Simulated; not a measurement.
# B4In2, BLYP with spin-orbit coupling: a self-consistent calculation at fixed positions

Program: an electronic-structure code (development build), plane waves with its own PAW datasets. The cell is a known structure type with other elements put in, then strained and with its atoms displaced. It was generated, and needn't be a real material.

## Input

Lengths are in Å, energies in eV and positions fractional. Keys for the starting density, mixing and convergence are left out.

```yaml
crystal:
  lattice:
    - [-0.013705, 3.486387, -0.01374]
    - [3.476994, -0.013705, -0.046929]
    - [1.808973, 1.758982, -5.866114]
  atoms:
    - { symbol: B, position: [0.412844, 0.405233, 0.177121] }
    - { symbol: B, position: [0.154215, 0.665275, 0.664094] }
    - { symbol: B, position: [0.32457, 0.838197, 0.319936] }
    - { symbol: B, position: [0.575086, 0.573463, 0.838915] }
    - { symbol: In, position: [0.007293, 0.99914, 0.98963] }
    - { symbol: In, position: [0.737219, 0.232803, 0.511197] }
kpoints:
  mp_grid: { grid: [5, 5, 3], shift: [0.0, 0.5, 0.0] }
magnetization:
  noncollinear: true
  spin_orbit: true
scf:
  occupations: { method: fermi_dirac }
hamiltonian:
  pseudopotentials: { kind: paw_fr }
  xc: blyp
basis:
  ecutwfc: 420
```

## Result

- Free energy: -11850.3375 eV per cell, -1975.0563 eV per atom (its zero depends on the PAW datasets)
- Energy extrapolated to zero smearing: -11850.3063 eV per cell
- Valence electrons: 38
- k-points at the start of the run: 38
- Spin: spinor wavefunctions, with every site's spin moment under 0.01 μB

Electrons near each atom are the smooth valence density's integral over a sphere (radii in Å: B 1.15, In 1.40). The spheres may overlap, only waves up to 11 Å⁻¹ are summed, and the values aren't ionic charges.

| Atom | Electrons |
|---|---|
| B 1 | 2.81 |
| B 2 | 2.77 |
| B 3 | 2.80 |
| B 4 | 2.79 |
| In 5 | 11.60 |
| In 6 | 11.59 |

Long-wave Fourier components of the smooth valence density, as its integral over the cell times exp(-iG·r), in electrons:

| h k l | d, Å | Re | Im |
|---|---|---|---|
| 0 0 1 | 5.834 | 0.08 | 1.24 |
| 0 1 1 | 3.356 | 5.24 | 6.00 |
| 1 0 1 | 3.348 | 5.22 | -5.28 |
| 1 0 0 | 3.333 | 4.90 | 4.92 |
| 0 1 0 | 3.307 | 6.32 | -5.53 |
| 0 0 2 | 2.917 | 11.7 | -0.08 |
| 0 1 2 | 2.627 | 6.46 | -5.88 |
| 1 0 2 | 2.606 | 7.06 | 7.27 |
| 1 0 -1 | 2.586 | 7.50 | -7.32 |
| 0 1 -1 | 2.558 | 5.39 | 6.13 |
| 1 -1 0 | 2.471 | 0.01 | -0.38 |
| 1 1 1 | 2.452 | 0.06 | -0.67 |
| 1 -1 -1 | 2.287 | 12.9 | -0.38 |
| 1 1 2 | 2.280 | 12.8 | 0.90 |

This state isn't known to be the ground state.
